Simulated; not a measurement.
# Pt3Y, r2SCAN with spin-orbit coupling: a self-consistent calculation at fixed positions

Program: an electronic-structure code (development build), plane waves with its own PAW datasets. The cell is a known structure type with other elements put in, at an estimated volume. It was generated, and needn't be a real material.

## Input

Lengths are in Å, energies in eV and positions fractional. Keys for the starting density, mixing and convergence are left out.

```yaml
crystal:
  lattice:
    - [4.059169, 0.0, 0.0]
    - [0.0, 4.059169, 0.0]
    - [0.0, 0.0, 4.059169]
  atoms:
    - { symbol: Pt, position: [0.0, 0.5, 0.5] }
    - { symbol: Pt, position: [0.5, 0.0, 0.5] }
    - { symbol: Pt, position: [0.5, 0.5, 0.0] }
    - { symbol: "Y", position: [0.0, 0.0, 0.0] }
kpoints:
  mp_grid: { grid: [5, 5, 5], shift: [0.5, 0.5, 0.5] }
magnetization:
  noncollinear: true
  spin_orbit: true
scf:
  occupations: { method: fermi_dirac, width: 0.0616 }
hamiltonian:
  pseudopotentials: { kind: paw_fr }
  xc: r2scan
basis:
  ecutwfc: 500
```

## Result

- Free energy: -41394.8632 eV per cell, -10348.7158 eV per atom (its zero depends on the PAW datasets)
- Energy extrapolated to zero smearing: -41394.8465 eV per cell
- Valence electrons: 65
- k-points at the start of the run: 10
- Spin: spinor wavefunctions, with every site's spin moment under 0.01 μB

Electrons near each atom are the smooth valence density's integral over a sphere (radii in Å: Pt 1.40, Y 1.40). The spheres may overlap, only waves up to 11 Å⁻¹ are summed, and the values aren't ionic charges.

| Atom | Electrons |
|---|---|
| Pt 1 | 17.09 |
| Pt 2 | 17.09 |
| Pt 3 | 17.09 |
| Y 4 | 9.17 |

Long-wave Fourier components of the smooth valence density, as its integral over the cell times exp(-iG·r), in electrons:

| h k l | d, Å | Re | Im |
|---|---|---|---|
| 0 0 1 | 4.059 | -6.47 | 0.00 |
| 0 1 0 | 4.059 | -6.47 | 0.00 |
| 1 0 0 | 4.059 | -6.47 | 0.00 |
| 0 1 1 | 2.870 | -5.43 | 0.00 |
| 0 1 -1 | 2.870 | -5.43 | 0.00 |
| 1 0 1 | 2.870 | -5.43 | 0.00 |
| 1 0 -1 | 2.870 | -5.43 | 0.00 |
| 1 1 0 | 2.870 | -5.43 | 0.00 |
| 1 -1 0 | 2.870 | -5.43 | 0.00 |
| 1 1 1 | 2.344 | 28.2 | 0.00 |
| 1 1 -1 | 2.344 | 28.2 | 0.00 |
| 1 -1 1 | 2.344 | 28.2 | 0.00 |
| 1 -1 -1 | 2.344 | 28.2 | 0.00 |
| 0 0 2 | 2.030 | 22.5 | 0.00 |

This state isn't known to be the ground state.
